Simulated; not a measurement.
# Ru4Ge4Zn4, r2SCAN: a self-consistent calculation at fixed positions

Program: an electronic-structure code (development build), plane waves with its own PAW datasets. The cell is a known structure type with other elements put in, then strained and with its atoms displaced. It was generated, and needn't be a real material.

## Input

Lengths are in Å, energies in eV and positions fractional. Keys for the starting density, mixing and convergence are left out.

```yaml
crystal:
  lattice:
    - [6.400661, 0.134918, 0.029482]
    - [0.083629, 4.223111, 0.072547]
    - [0.031345, 0.124432, 7.102882]
  atoms:
    - { symbol: Ru, position: [0.153805, 0.220629, 0.552537] }
    - { symbol: Ru, position: [0.31481, 0.77702, 0.031415] }
    - { symbol: Ru, position: [0.657354, 0.260974, 0.93011] }
    - { symbol: Ru, position: [0.873416, 0.780349, 0.420267] }
    - { symbol: Ge, position: [0.832656, 0.286186, 0.633995] }
    - { symbol: Ge, position: [0.681466, 0.707, 0.095021] }
    - { symbol: Ge, position: [0.251406, 0.222253, 0.899879] }
    - { symbol: Ge, position: [0.191095, 0.715345, 0.374982] }
    - { symbol: Zn, position: [0.470093, 0.224989, 0.327082] }
    - { symbol: Zn, position: [0.008537, 0.756663, 0.800791] }
    - { symbol: Zn, position: [0.013354, 0.251446, 0.200552] }
    - { symbol: Zn, position: [0.509546, 0.683145, 0.679923] }
kpoints:
  mp_grid: { grid: [3, 4, 3], shift: [0.0, 0.0, 0.5] }
magnetization:
  spin_polarized: false
scf:
  occupations: { method: gaussian, width: 0.058 }
  lower_state_search: "off"
hamiltonian:
  pseudopotentials: { kind: paw }
  xc: r2scan
basis:
  ecutwfc: 500
```

## Result

- Free energy: -54073.5570 eV per cell, -4506.1298 eV per atom (its zero depends on the PAW datasets)
- Energy extrapolated to zero smearing: -54073.5529 eV per cell
- Valence electrons: 168
- k-points at the start of the run: 19
- Spin: not polarised

Electrons near each atom are the smooth valence density's integral over a sphere (radii in Å: Ru 1.40, Ge 1.40, Zn 1.40). The spheres may overlap, only waves up to 11 Å⁻¹ are summed, and the values aren't ionic charges.

| Atom | Electrons |
|---|---|
| Ru 1 | 15.65 |
| Ru 2 | 15.60 |
| Ru 3 | 15.35 |
| Ru 4 | 15.54 |
| Ge 5 | 13.65 |
| Ge 6 | 13.36 |
| Ge 7 | 13.65 |
| Ge 8 | 13.84 |
| Zn 9 | 11.10 |
| Zn 10 | 11.31 |
| Zn 11 | 11.27 |
| Zn 12 | 11.09 |

Long-wave Fourier components of the smooth valence density, as its integral over the cell times exp(-iG·r), in electrons:

| h k l | d, Å | Re | Im |
|---|---|---|---|
| 0 0 1 | 7.099 | 1.27 | 2.09 |
| 1 0 0 | 6.397 | 10.2 | -7.57 |
| 1 0 1 | 4.771 | -26.3 | 0.26 |
| 1 0 -1 | 4.734 | -18.2 | 0.91 |
| 0 1 0 | 4.218 | -2.38 | -1.12 |
| 0 1 1 | 3.683 | 10.6 | -0.99 |
| 1 1 0 | 3.589 | 3.14 | -9.26 |
| 0 1 -1 | 3.573 | -8.83 | 4.63 |
| 0 0 2 | 3.550 | 12.3 | 7.75 |
| 1 -1 0 | 3.458 | 5.06 | -5.58 |
| 1 1 1 | 3.248 | 11.4 | -0.23 |
| 2 0 0 | 3.198 | -9.89 | -7.08 |
| 1 1 -1 | 3.160 | -4.20 | -15.4 |
| 1 -1 -1 | 3.138 | -5.11 | -2.78 |

This state isn't known to be the ground state.
